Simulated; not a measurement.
# Sr2H2I2, r2SCAN: a self-consistent calculation at fixed positions

Program: an electronic-structure code (development build), plane waves with its own PAW datasets. The cell is a known structure type with other elements put in, at an estimated volume, with no exact symmetry. It was generated, and needn't be a real material.

## Input

Lengths are in Å, energies in eV and positions fractional. Keys for the starting density, mixing and convergence are left out.

```yaml
crystal:
  lattice:
    - [4.58039474, 0.09641143, -0.16610331]
    - [0.09641143, 4.27810602, 0.06240337]
    - [-0.3211101, 0.12063697, 8.61861339]
  atoms:
    - { symbol: Sr, position: [0.038161, 0.464014, 0.19513] }
    - { symbol: Sr, position: [0.491497, 0.029419, 0.804969] }
    - { symbol: H, position: [0.036614, 0.04254, 0.992477] }
    - { symbol: H, position: [0.508529, 0.468244, 0.000336] }
    - { symbol: I, position: [0.03713, 0.540352, 0.70273] }
    - { symbol: I, position: [0.49189, 0.001603, 0.297233] }
kpoints:
  mp_grid: { grid: [4, 4, 2], shift: [0.0, 0.5, 0.0] }
magnetization:
  spin_polarized: false
scf:
  occupations: { method: fermi_dirac }
  lower_state_search: "off"
hamiltonian:
  pseudopotentials: { kind: paw }
  xc: r2scan
basis:
  ecutwfc: 500
```

## Result

- Free energy: -22204.7996 eV per cell, -3700.7999 eV per atom (its zero depends on the PAW datasets)
- Energy extrapolated to zero smearing: -22204.7996 eV per cell
- Valence electrons: 56
- k-points at the start of the run: 16
- Spin: not polarised

Electrons near each atom are the smooth valence density's integral over a sphere (radii in Å: Sr 1.40, H 0.66, I 1.40). The spheres may overlap, only waves up to 11 Å⁻¹ are summed, and the values aren't ionic charges.

| Atom | Electrons |
|---|---|
| Sr 1 | 8.00 |
| Sr 2 | 7.98 |
| H 3 | 0.62 |
| H 4 | 0.62 |
| I 5 | 15.21 |
| I 6 | 15.22 |

Long-wave Fourier components of the smooth valence density, as its integral over the cell times exp(-iG·r), in electrons:

| h k l | d, Å | Re | Im |
|---|---|---|---|
| 0 0 1 | 8.598 | -1.19 | 0.06 |
| 1 0 0 | 4.567 | -0.56 | -5.93 |
| 0 0 2 | 4.299 | -29.3 | 0.09 |
| 0 1 0 | 4.274 | 0.45 | 0.05 |
| 1 0 -1 | 4.164 | -1.12 | -12.3 |
| 1 0 1 | 3.915 | 1.11 | 12.5 |
| 0 1 1 | 3.875 | -3.40 | -14.3 |
| 0 1 -1 | 3.781 | 3.14 | 9.88 |
| 1 0 -2 | 3.254 | 2.00 | 21.9 |
| 1 1 0 | 3.193 | -28.3 | 4.98 |
| 0 1 2 | 3.079 | 1.10 | 16.5 |
| 1 -1 0 | 3.053 | -27.6 | -0.02 |
| 1 1 -1 | 3.022 | 9.50 | -2.54 |
| 1 0 2 | 3.020 | -1.26 | -13.7 |

This state isn't known to be the ground state.
